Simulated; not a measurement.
# K, r2SCAN: a self-consistent calculation at fixed positions

Program: an electronic-structure code (development build), plane waves with its own PAW datasets. The cell is a known structure type with other elements put in, then strained and with its atoms displaced. It was generated, and needn't be a real material.

## Input

Lengths are in Å, energies in eV and positions fractional. Keys for the starting density, mixing and convergence are left out.

```yaml
crystal:
  lattice:
    - [-2.979359, 2.769013, 2.879336]
    - [2.967139, -3.015753, 3.113857]
    - [2.924012, 2.960407, -3.126076]
  atoms:
    - { symbol: K, position: [0.008546, 0.997573, 0.00263] }
kpoints:
  mp_grid: { grid: [5, 4, 5], shift: [0.0, 0.5, 0.0] }
magnetization:
  spin_polarized: false
scf:
  occupations: { method: fermi_dirac }
  lower_state_search: "off"
hamiltonian:
  pseudopotentials: { kind: paw }
  xc: r2scan
basis:
  ecutwfc: 500
```

## Result

- Free energy: -1542.4432 eV per cell, -1542.4432 eV per atom (its zero depends on the PAW datasets)
- Energy extrapolated to zero smearing: -1542.4308 eV per cell
- Valence electrons: 9
- k-points at the start of the run: 50
- Spin: not polarised

Electrons near each atom are the smooth valence density's integral over a sphere (radii in Å: K 1.40). The spheres may overlap, only waves up to 11 Å⁻¹ are summed, and the values aren't ionic charges.

| Atom | Electrons |
|---|---|
| K 1 | 7.78 |

Long-wave Fourier components of the smooth valence density, as its integral over the cell times exp(-iG·r), in electrons:

| h k l | d, Å | Re | Im |
|---|---|---|---|
| 0 1 -1 | 4.316 | 6.37 | 0.20 |
| 1 0 -1 | 4.207 | 6.29 | -0.23 |
| 0 1 0 | 4.184 | 6.27 | 0.10 |
| 1 -1 0 | 4.141 | 6.23 | -0.43 |
| 0 0 1 | 4.062 | 6.18 | -0.10 |
| 1 0 0 | 3.967 | 6.10 | -0.33 |
| 1 1 -1 | 2.989 | 5.05 | -0.11 |
| 1 -1 -1 | 2.945 | 4.98 | -0.26 |
| 1 -1 1 | 2.857 | 4.83 | -0.41 |
| 0 2 -1 | 2.492 | 4.17 | 0.20 |
| 1 1 -2 | 2.484 | 4.16 | -0.02 |
| 1 -2 0 | 2.445 | 4.06 | -0.34 |
| 1 -2 1 | 2.443 | 4.05 | -0.41 |
| 1 0 -2 | 2.421 | 4.02 | -0.08 |

This state isn't known to be the ground state.
